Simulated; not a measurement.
# Sn2LaNi2, PBEsol: a self-consistent calculation at fixed positions

Program: an electronic-structure code (development build), plane waves with its own PAW datasets. The cell matches entry 1539400 of the Crystallography Open Database, at 1.028 times its volume per atom.

## Input

Lengths are in Å, energies in eV and positions fractional. Keys for the starting density, mixing and convergence are left out.

```yaml
crystal:
  lattice:
    - [0.0, 4.502134, 0.0]
    - [4.502134, 0.0, 0.0]
    - [2.251067, 2.251067, -5.14198]
  atoms:
    - { symbol: Sn, position: [0.375, 0.375, 0.25] }
    - { symbol: Sn, position: [0.625, 0.625, 0.75] }
    - { symbol: La, position: [0.0, 0.0, 0.0] }
    - { symbol: Ni, position: [0.75, 0.25, 0.5] }
    - { symbol: Ni, position: [0.25, 0.75, 0.5] }
kpoints:
  mp_grid: { grid: [5, 5, 4], shift: [0.5, 0.5, 0.0] }
magnetization:
  spin_polarized: false
scf:
  occupations: { method: gaussian, width: 0.0542 }
  lower_state_search: "off"
hamiltonian:
  pseudopotentials: { kind: paw }
  xc: pbesol
basis:
  ecutwfc: 420
```

## Result

- Free energy: -29673.0396 eV per cell, -5934.6079 eV per atom (its zero depends on the PAW datasets)
- Energy extrapolated to zero smearing: -29673.0371 eV per cell
- Valence electrons: 75
- k-points at the start of the run: 33
- Spin: not polarised

Electrons near each atom are the smooth valence density's integral over a sphere (radii in Å: Sn 1.40, La 1.40, Ni 1.38). The spheres may overlap, only waves up to 11 Å⁻¹ are summed, and the values aren't ionic charges.

| Atom | Electrons |
|---|---|
| Sn 1 | 12.57 |
| Sn 2 | 12.57 |
| La 3 | 8.10 |
| Ni 4 | 17.57 |
| Ni 5 | 17.57 |

Long-wave Fourier components of the smooth valence density, as its integral over the cell times exp(-iG·r), in electrons:

| h k l | d, Å | Re | Im |
|---|---|---|---|
| 0 0 1 | 5.142 | -25.1 | 0.00 |
| 0 1 0 | 4.124 | -8.34 | 0.00 |
| 0 1 1 | 4.124 | -8.34 | 0.00 |
| 1 0 0 | 4.124 | -8.34 | 0.00 |
| 1 0 1 | 4.124 | -8.34 | 0.00 |
| 1 1 1 | 3.183 | -6.58 | 0.00 |
| 1 -1 0 | 3.183 | -6.58 | 0.00 |
| 0 1 2 | 2.727 | 13.9 | 0.00 |
| 0 1 -1 | 2.727 | 13.9 | 0.00 |
| 1 0 2 | 2.727 | 13.9 | 0.00 |
| 1 0 -1 | 2.727 | 13.9 | 0.00 |
| 1 1 0 | 2.707 | 29.1 | 0.00 |
| 1 1 2 | 2.707 | 29.1 | 0.00 |
| 1 -1 1 | 2.707 | 29.1 | 0.00 |

This state isn't known to be the ground state.
